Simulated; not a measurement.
# H6Ti3Ag5Nd5, PBE: a self-consistent calculation at fixed positions

Program: an electronic-structure code (development build), plane waves with its own PAW datasets. The cell is a stack of two films. It was generated, and needn't be a real material.

## Input

Lengths are in Å, energies in eV and positions fractional. Keys for the starting density, mixing and convergence are left out.

```yaml
crystal:
  lattice:
    - [3.322521, 0.024739, 0.030229]
    - [-0.024739, -3.497927, 0.005334]
    - [0.245714, -0.043359, 27.45893]
  atoms:
    - { symbol: H, position: [0.802231, 0.566142, 0.017015] }
    - { symbol: H, position: [0.317715, 0.103862, 0.082805] }
    - { symbol: H, position: [0.777942, 0.626668, 0.151371] }
    - { symbol: H, position: [0.355012, 0.136198, 0.013188] }
    - { symbol: H, position: [0.817345, 0.614402, 0.079692] }
    - { symbol: H, position: [0.30142, 0.076007, 0.154799] }
    - { symbol: Ti, position: [0.772894, 0.108079, 0.050817] }
    - { symbol: Ti, position: [0.292188, 0.608224, 0.116451] }
    - { symbol: Ti, position: [0.828846, 0.129632, 0.185541] }
    - { symbol: Ag, position: [0.447144, 0.482064, 0.245545] }
    - { symbol: Ag, position: [0.490029, 0.529081, 0.400913] }
    - { symbol: Ag, position: [0.461231, 0.523376, 0.564242] }
    - { symbol: Ag, position: [0.499613, 0.531649, 0.714726] }
    - { symbol: Ag, position: [0.478269, 0.507203, 0.874217] }
    - { symbol: Nd, position: [0.994623, 0.053324, 0.324906] }
    - { symbol: Nd, position: [0.01206, 0.028979, 0.479983] }
    - { symbol: Nd, position: [0.967746, 0.022584, 0.638192] }
    - { symbol: Nd, position: [0.96679, 0.020767, 0.797253] }
    - { symbol: Nd, position: [0.975414, 0.041847, 0.954281] }
kpoints:
  mp_grid: { grid: [5, 5, 1], shift: [0.0, 0.0, 0.0] }
magnetization:
  spin_polarized: false
scf:
  occupations: { method: fermi_dirac }
  lower_state_search: "off"
hamiltonian:
  pseudopotentials: { kind: paw }
  xc: pbe
basis:
  ecutwfc: 420
```

## Result

- Free energy: -82197.2045 eV per cell, -4326.1687 eV per atom (its zero depends on the PAW datasets)
- Energy extrapolated to zero smearing: -82195.6343 eV per cell
- Valence electrons: 207
- k-points at the start of the run: 13
- Spin: not polarised

Electrons near each atom are the smooth valence density's integral over a sphere (radii in Å: H 0.66, Ti 1.40, Ag 1.40, Nd 1.40). The spheres may overlap, only waves up to 11 Å⁻¹ are summed, and the values aren't ionic charges.

| Atom | Electrons |
|---|---|
| H 1 | 0.67 |
| H 2 | 0.75 |
| H 3 | 0.72 |
| H 4 | 0.72 |
| H 5 | 0.73 |
| H 6 | 0.73 |
| Ti 7 | 11.27 |
| Ti 8 | 11.10 |
| Ti 9 | 10.98 |
| Ag 10 | 18.19 |
| Ag 11 | 18.10 |
| Ag 12 | 18.09 |
| Ag 13 | 18.08 |
| Ag 14 | 18.09 |
| Nd 15 | 11.58 |
| Nd 16 | 11.55 |
| Nd 17 | 11.59 |
| Nd 18 | 11.56 |
| Nd 19 | 11.67 |

Long-wave Fourier components of the smooth valence density, as its integral over the cell times exp(-iG·r), in electrons:

| h k l | d, Å | Re | Im |
|---|---|---|---|
| 0 0 1 | 27.455 | -4.96 | -2.41 |
| 0 0 2 | 13.728 | -8.86 | -1.38 |
| 0 0 3 | 9.152 | -4.93 | 4.15 |
| 0 0 4 | 6.864 | -7.33 | 3.38 |
| 0 0 5 | 5.491 | -0.14 | -4.52 |
| 0 0 6 | 4.576 | -20.1 | -21.9 |
| 0 0 7 | 3.922 | 12.3 | 9.46 |
| 0 1 0 | 3.498 | -25.7 | -7.70 |
| 0 1 1 | 3.471 | 6.09 | -8.64 |
| 0 1 -1 | 3.468 | 21.3 | -4.61 |
| 0 0 8 | 3.432 | 0.89 | 8.38 |
| 0 1 2 | 3.392 | 14.6 | -2.42 |
| 0 1 -2 | 3.387 | 13.7 | 4.36 |
| 1 0 0 | 3.322 | -27.8 | 0.64 |

This state isn't known to be the ground state.
